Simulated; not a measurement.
# Pb4Cl8, PBE with spin-orbit coupling: a self-consistent calculation at fixed positions

Program: an electronic-structure code (development build), plane waves with its own PAW datasets. The cell is a known structure type with other elements put in, at an estimated volume. It was generated, and needn't be a real material.

## Input

Lengths are in Å, energies in eV and positions fractional. Keys for the starting density, mixing and convergence are left out.

```yaml
crystal:
  lattice:
    - [9.105451, 0.0, 0.0]
    - [0.0, 7.760699, 0.0]
    - [0.0, 0.0, 4.585431]
  atoms:
    - { symbol: Pb, position: [0.087, 0.265, 0.25] }
    - { symbol: Pb, position: [0.913, 0.735, 0.75] }
    - { symbol: Pb, position: [0.587, 0.235, 0.75] }
    - { symbol: Pb, position: [0.413, 0.765, 0.25] }
    - { symbol: Cl, position: [0.07, 0.86, 0.25] }
    - { symbol: Cl, position: [0.93, 0.14, 0.75] }
    - { symbol: Cl, position: [0.57, 0.64, 0.75] }
    - { symbol: Cl, position: [0.43, 0.36, 0.25] }
    - { symbol: Cl, position: [0.83, 0.48, 0.25] }
    - { symbol: Cl, position: [0.17, 0.52, 0.75] }
    - { symbol: Cl, position: [0.33, 0.02, 0.75] }
    - { symbol: Cl, position: [0.67, 0.98, 0.25] }
kpoints:
  mp_grid: { grid: [2, 3, 4], shift: [0.5, 0.0, 0.0] }
magnetization:
  noncollinear: true
  spin_orbit: true
scf:
  occupations: { method: fermi_dirac }
hamiltonian:
  pseudopotentials: { kind: paw_fr }
  xc: pbe
basis:
  ecutwfc: 420
```

## Result

- Free energy: -56429.0647 eV per cell, -4702.4221 eV per atom (its zero depends on the PAW datasets)
- Energy extrapolated to zero smearing: -56429.0647 eV per cell
- Valence electrons: 112
- k-points at the start of the run: 6
- Spin: spinor wavefunctions, with every site's spin moment under 0.01 μB

Electrons near each atom are the smooth valence density's integral over a sphere (radii in Å: Pb 1.40, Cl 1.28). The spheres may overlap, only waves up to 11 Å⁻¹ are summed, and the values aren't ionic charges.

| Atom | Electrons |
|---|---|
| Pb 1 | 11.75 |
| Pb 2 | 11.75 |
| Pb 3 | 11.75 |
| Pb 4 | 11.75 |
| Cl 5 | 6.19 |
| Cl 6 | 6.19 |
| Cl 7 | 6.19 |
| Cl 8 | 6.19 |
| Cl 9 | 6.17 |
| Cl 10 | 6.17 |
| Cl 11 | 6.17 |
| Cl 12 | 6.17 |

Long-wave Fourier components of the smooth valence density, as its integral over the cell times exp(-iG·r), in electrons:

| h k l | d, Å | Re | Im |
|---|---|---|---|
| 1 1 0 | 5.906 | -1.36 | 0.00 |
| 1 -1 0 | 5.906 | -1.36 | 0.00 |
| 2 0 0 | 4.553 | 20.8 | 0.00 |
| 1 0 1 | 4.095 | -11.0 | 0.00 |
| 1 0 -1 | 4.095 | 11.0 | 0.00 |
| 2 1 0 | 3.927 | -19.5 | 0.00 |
| 2 -1 0 | 3.927 | 19.5 | 0.00 |
| 0 2 0 | 3.880 | -21.5 | 0.00 |
| 1 1 1 | 3.622 | -18.5 | 0.00 |
| 1 1 -1 | 3.622 | 18.5 | 0.00 |
| 1 -1 1 | 3.622 | 18.5 | 0.00 |
| 1 -1 -1 | 3.622 | -18.5 | 0.00 |
| 1 2 0 | 3.570 | 6.83 | 0.00 |
| 1 -2 0 | 3.570 | -6.83 | 0.00 |

This state isn't known to be the ground state.
